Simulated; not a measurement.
# Eu2O6NH3, PBE: a self-consistent calculation at fixed positions

Program: an electronic-structure code (development build), plane waves with its own PAW datasets. The cell is a known structure type with other elements put in, at an estimated volume. It was generated, and needn't be a real material.

## Input

Lengths are in Å, energies in eV and positions fractional. Keys for the starting density, mixing and convergence are left out.

```yaml
crystal:
  lattice:
    - [3.376261, 5.847855, 0.0]
    - [-3.376261, 5.847855, 0.0]
    - [0.0, 0.0, 3.717802]
  atoms:
    - { symbol: Eu, position: [0.3333, 0.3334, 0.0] }
    - { symbol: Eu, position: [0.6667, 0.6666, 0.0] }
    - { symbol: O, position: [0.1796, 0.0, 0.0] }
    - { symbol: O, position: [0.0, 0.8204, 0.0] }
    - { symbol: O, position: [0.8204, 0.1796, 0.0] }
    - { symbol: "N", position: [0.0, 0.0, 0.0] }
    - { symbol: O, position: [0.4486, 0.5514, 0.5] }
    - { symbol: O, position: [0.5514, 0.0, 0.5] }
    - { symbol: O, position: [0.0, 0.4486, 0.5] }
    - { symbol: H, position: [0.308161, 0.691839, 0.5] }
    - { symbol: H, position: [0.691839, 0.0, 0.5] }
    - { symbol: H, position: [0.0, 0.308161, 0.5] }
kpoints:
  mp_grid: { grid: [3, 3, 5], shift: [0.0, 0.0, 0.0] }
magnetization:
  spin_polarized: false
scf:
  occupations: { method: cold, width: 0.0352 }
  lower_state_search: "off"
hamiltonian:
  pseudopotentials: { kind: paw }
  xc: pbe
basis:
  ecutwfc: 420
```

## Result

- Free energy: -21357.1897 eV per cell, -1779.7658 eV per atom (its zero depends on the PAW datasets)
- Energy extrapolated to zero smearing: -21357.1877 eV per cell
- Valence electrons: 78
- k-points at the start of the run: 12
- Spin: not polarised

Electrons near each atom are the smooth valence density's integral over a sphere (radii in Å: Eu 1.40, O 0.95, N 1.02, H 0.66). The spheres may overlap, only waves up to 11 Å⁻¹ are summed, and the values aren't ionic charges.

| Atom | Electrons |
|---|---|
| Eu 1 | 14.67 |
| Eu 2 | 14.67 |
| O 3 | 6.10 |
| O 4 | 6.10 |
| O 5 | 6.10 |
| N 6 | 7.26 |
| O 7 | 5.82 |
| O 8 | 5.81 |
| O 9 | 5.82 |
| H 10 | 1.12 |
| H 11 | 1.12 |
| H 12 | 1.12 |

Long-wave Fourier components of the smooth valence density, as its integral over the cell times exp(-iG·r), in electrons:

| h k l | d, Å | Re | Im |
|---|---|---|---|
| 0 1 0 | 5.848 | -4.44 | 0.00 |
| 1 0 0 | 5.848 | -4.44 | 0.00 |
| 1 1 0 | 5.848 | -4.44 | 0.00 |
| 0 0 1 | 3.718 | 24.0 | 0.00 |
| 1 2 0 | 3.376 | 19.4 | 2.55 |
| 1 -1 0 | 3.376 | 19.4 | 2.55 |
| 2 1 0 | 3.376 | 19.4 | -2.56 |
| 0 1 1 | 3.137 | 5.53 | 0.00 |
| 0 1 -1 | 3.137 | 5.53 | 0.00 |
| 1 1 1 | 3.137 | 5.54 | 0.00 |
| 1 1 -1 | 3.137 | 5.54 | 0.00 |
| 1 0 1 | 3.137 | 5.54 | 0.00 |
| 1 0 -1 | 3.137 | 5.54 | 0.00 |
| 0 2 0 | 2.924 | 3.39 | 0.00 |

A later search on this cell and these settings reached a state 13 meV per atom lower, so the state above isn't the ground state.
